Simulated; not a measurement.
# Yb2Cl2O4H4, PBE: a self-consistent calculation at fixed positions

Program: an electronic-structure code (development build), plane waves with its own PAW datasets. The cell is a slab in vacuum. It was generated, and needn't be a real material.

## Input

Lengths are in Å, energies in eV and positions fractional. Keys for the starting density, mixing and convergence are left out.

```yaml
crystal:
  lattice:
    - [3.651142, 0.0, 0.0]
    - [0.06331, -6.698392, 0.0]
    - [0.0, 0.0, 18.072634]
  atoms:
    - { symbol: Yb, position: [0.241938, 0.919517, 0.037547] }
    - { symbol: Yb, position: [0.758078, 0.238658, 0.183268] }
    - { symbol: Cl, position: [0.747036, 0.5785, 0.020594] }
    - { symbol: Cl, position: [0.247387, 0.571602, 0.201438] }
    - { symbol: O, position: [0.750264, 0.325073, 0.314643] }
    - { symbol: O, position: [0.267154, 0.07019, 0.241341] }
    - { symbol: H, position: [0.764233, 0.449117, 0.322125] }
    - { symbol: H, position: [0.264303, 0.930426, 0.234909] }
    - { symbol: O, position: [0.768858, 0.925006, 0.126168] }
    - { symbol: O, position: [0.258466, 0.232159, 0.094526] }
    - { symbol: H, position: [0.758944, 0.805022, 0.161887] }
    - { symbol: H, position: [0.256995, 0.348455, 0.058033] }
kpoints:
  mp_grid: { grid: [5, 3, 1], shift: [0.5, 0.0, 0.0] }
magnetization:
  spin_polarized: false
scf:
  occupations: { method: fermi_dirac }
  lower_state_search: "off"
hamiltonian:
  pseudopotentials: { kind: paw }
  xc: pbe
basis:
  ecutwfc: 420
```

## Result

- Free energy: -32089.0212 eV per cell, -2674.0851 eV per atom (its zero depends on the PAW datasets)
- Energy extrapolated to zero smearing: -32088.7501 eV per cell
- Valence electrons: 90
- k-points at the start of the run: 8
- Spin: not polarised

Electrons near each atom are the smooth valence density's integral over a sphere (radii in Å: Yb 1.40, Cl 1.28, O 0.95, H 0.66). The spheres may overlap, only waves up to 11 Å⁻¹ are summed, and the values aren't ionic charges.

| Atom | Electrons |
|---|---|
| Yb 1 | 21.95 |
| Yb 2 | 21.88 |
| Cl 3 | 6.20 |
| Cl 4 | 6.20 |
| O 5 | 5.75 |
| O 6 | 5.79 |
| H 7 | 1.44 |
| H 8 | 1.12 |
| O 9 | 5.79 |
| O 10 | 5.81 |
| H 11 | 0.89 |
| H 12 | 0.92 |

Long-wave Fourier components of the smooth valence density, as its integral over the cell times exp(-iG·r), in electrons:

| h k l | d, Å | Re | Im |
|---|---|---|---|
| 0 0 1 | 18.073 | 49.5 | -56.8 |
| 0 0 2 | 9.036 | -3.01 | -41.1 |
| 0 1 0 | 6.698 | 17.4 | -16.1 |
| 0 1 1 | 6.281 | -5.08 | -2.85 |
| 0 1 -1 | 6.281 | 39.3 | 11.0 |
| 0 0 3 | 6.024 | -4.01 | -7.89 |
| 0 1 2 | 5.381 | 3.09 | 12.3 |
| 0 1 -2 | 5.381 | 17.8 | 39.8 |
| 0 0 4 | 4.518 | 11.5 | -2.60 |
| 0 1 3 | 4.479 | 14.6 | 9.10 |
| 0 1 -3 | 4.479 | -8.15 | 31.6 |
| 0 1 4 | 3.746 | 20.1 | -0.35 |
| 0 1 -4 | 3.746 | -11.3 | 18.7 |
| 1 0 0 | 3.651 | 1.61 | -0.15 |

This state isn't known to be the ground state.
